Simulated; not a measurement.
# O6Se2Ag6N2, r2SCAN: a self-consistent calculation at fixed positions

Program: an electronic-structure code (development build), plane waves with its own PAW datasets. The cell is strained, with displaced atoms. It was generated, and needn't be a real material.

## Input

Lengths are in Å, energies in eV and positions fractional. Keys for the starting density, mixing and convergence are left out.

```yaml
crystal:
  lattice:
    - [4.199037, 2.428604, 3.758194]
    - [-4.205057, 2.427562, 3.765585]
    - [-0.003913, -4.860191, 3.764483]
  atoms:
    - { symbol: O, position: [0.182173, 0.150364, 0.837106] }
    - { symbol: O, position: [0.850582, 0.209037, 0.130849] }
    - { symbol: O, position: [0.141067, 0.843397, 0.193687] }
    - { symbol: O, position: [0.362642, 0.596122, 0.678097] }
    - { symbol: O, position: [0.634142, 0.688172, 0.347844] }
    - { symbol: O, position: [0.703744, 0.336171, 0.673688] }
    - { symbol: Se, position: [0.018637, 0.99867, 0.024167] }
    - { symbol: Se, position: [0.502079, 0.498393, 0.501835] }
    - { symbol: Ag, position: [0.978861, 0.836451, 0.545591] }
    - { symbol: Ag, position: [0.493656, 0.967877, 0.840466] }
    - { symbol: Ag, position: [0.81061, 0.547034, 0.96538] }
    - { symbol: Ag, position: [0.01703, 0.339112, 0.50412] }
    - { symbol: Ag, position: [0.340757, 0.498438, 0.037643] }
    - { symbol: Ag, position: [0.474595, 0.02275, 0.310528] }
    - { symbol: "N", position: [0.858437, 0.857593, 0.833514] }
    - { symbol: "N", position: [0.346577, 0.344264, 0.330425] }
kpoints:
  mp_grid: { grid: [3, 3, 3], shift: [0.0, 0.5, 0.5] }
magnetization:
  spin_polarized: false
scf:
  occupations: { method: fermi_dirac }
  lower_state_search: "off"
hamiltonian:
  pseudopotentials: { kind: paw }
  xc: r2scan
total_charge: -2
basis:
  ecutwfc: 500
```

## Result

- Free energy: -60719.5069 eV per cell, -3794.9692 eV per atom (its zero depends on the PAW datasets)
- Energy extrapolated to zero smearing: -60719.4434 eV per cell
- Valence electrons: 194
- k-points at the start of the run: 14
- Spin: not polarised

Electrons near each atom are the smooth valence density's integral over a sphere (radii in Å: O 0.95, Se 1.40, Ag 1.40, N 1.02). The spheres may overlap, only waves up to 11 Å⁻¹ are summed, and the values aren't ionic charges.

| Atom | Electrons |
|---|---|
| O 1 | 5.75 |
| O 2 | 5.73 |
| O 3 | 5.94 |
| O 4 | 6.14 |
| O 5 | 5.81 |
| O 6 | 5.67 |
| Se 7 | 17.62 |
| Se 8 | 18.11 |
| Ag 9 | 18.37 |
| Ag 10 | 18.10 |
| Ag 11 | 18.21 |
| Ag 12 | 18.14 |
| Ag 13 | 18.25 |
| Ag 14 | 18.17 |
| N 15 | 5.07 |
| N 16 | 5.05 |

Long-wave Fourier components of the smooth valence density, as its integral over the cell times exp(-iG·r), in electrons:

| h k l | d, Å | Re | Im |
|---|---|---|---|
| 0 0 1 | 6.125 | 3.01 | 2.35 |
| 0 1 0 | 6.121 | -1.54 | 3.81 |
| 1 0 0 | 6.114 | -2.49 | -2.64 |
| 0 1 1 | 4.465 | 3.47 | 2.30 |
| 1 1 0 | 4.461 | 2.98 | -4.88 |
| 1 0 1 | 4.458 | -7.84 | 5.98 |
| 1 0 -1 | 4.207 | 9.80 | -6.79 |
| 0 1 -1 | 4.206 | 14.6 | 6.86 |
| 1 -1 0 | 4.202 | 15.8 | -3.54 |
| 1 1 1 | 3.763 | 3.75 | -5.65 |
| 1 1 -1 | 3.467 | -2.78 | -2.36 |
| 1 -1 -1 | 3.467 | -1.96 | -4.44 |
| 1 -1 1 | 3.463 | 1.89 | -2.76 |
| 0 0 2 | 3.062 | 36.7 | 8.52 |

This state isn't known to be the ground state.
